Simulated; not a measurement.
# Tb2As4Ni2, PBE: a self-consistent calculation at fixed positions

Program: an electronic-structure code (development build), plane waves with its own PAW datasets. The cell is a known structure type with other elements put in, then strained and with its atoms displaced. It was generated, and needn't be a real material.

## Input

Lengths are in Å, energies in eV and positions fractional. Keys for the starting density, mixing and convergence are left out.

```yaml
crystal:
  lattice:
    - [3.929808, 0.000395, 0.001567]
    - [0.000395, 3.923742, -8.6e-05]
    - [0.003978, -0.000219, 9.96695]
  atoms:
    - { symbol: Tb, position: [0.271097, 0.197889, 0.226016] }
    - { symbol: Tb, position: [0.678655, 0.729363, 0.754207] }
    - { symbol: As, position: [0.774712, 0.254342, 0.998319] }
    - { symbol: As, position: [0.242855, 0.756163, 0.983897] }
    - { symbol: As, position: [0.721539, 0.807676, 0.339184] }
    - { symbol: As, position: [0.25896, 0.224387, 0.665286] }
    - { symbol: Ni, position: [0.746209, 0.257832, 0.501336] }
    - { symbol: Ni, position: [0.210352, 0.775043, 0.493524] }
kpoints:
  mp_grid: { grid: [5, 5, 2], shift: [0.0, 0.0, 0.0] }
magnetization:
  spin_polarized: false
scf:
  occupations: { method: fermi_dirac }
  lower_state_search: "off"
hamiltonian:
  pseudopotentials: { kind: paw }
  xc: pbe
basis:
  ecutwfc: 420
```

## Result

- Free energy: -50987.0949 eV per cell, -6373.3869 eV per atom (its zero depends on the PAW datasets)
- Energy extrapolated to zero smearing: -50986.2947 eV per cell
- Valence electrons: 134
- k-points at the start of the run: 26
- Spin: not polarised

Electrons near each atom are the smooth valence density's integral over a sphere (radii in Å: Tb 1.40, As 1.40, Ni 1.38). The spheres may overlap, only waves up to 11 Å⁻¹ are summed, and the values aren't ionic charges.

| Atom | Electrons |
|---|---|
| Tb 1 | 16.95 |
| Tb 2 | 17.00 |
| As 3 | 13.98 |
| As 4 | 14.01 |
| As 5 | 14.28 |
| As 6 | 14.24 |
| Ni 7 | 17.56 |
| Ni 8 | 17.55 |

Long-wave Fourier components of the smooth valence density, as its integral over the cell times exp(-iG·r), in electrons:

| h k l | d, Å | Re | Im |
|---|---|---|---|
| 0 0 1 | 9.967 | -18.1 | 1.46 |
| 0 0 2 | 4.984 | 15.5 | 0.42 |
| 1 0 0 | 3.930 | -4.95 | -1.09 |
| 0 1 0 | 3.924 | 10.5 | -0.16 |
| 1 0 1 | 3.657 | -5.62 | -5.35 |
| 1 0 -1 | 3.655 | 5.47 | 0.61 |
| 0 1 -1 | 3.651 | 3.46 | 6.53 |
| 0 1 1 | 3.651 | -11.3 | -9.28 |
| 0 0 3 | 3.322 | 7.31 | -0.02 |
| 1 0 2 | 3.087 | -5.99 | 1.15 |
| 1 0 -2 | 3.085 | 31.7 | 2.22 |
| 0 1 -2 | 3.083 | 21.6 | -1.59 |
| 0 1 2 | 3.083 | -27.5 | 0.19 |
| 1 1 0 | 2.777 | 6.33 | -8.16 |

This state isn't known to be the ground state.
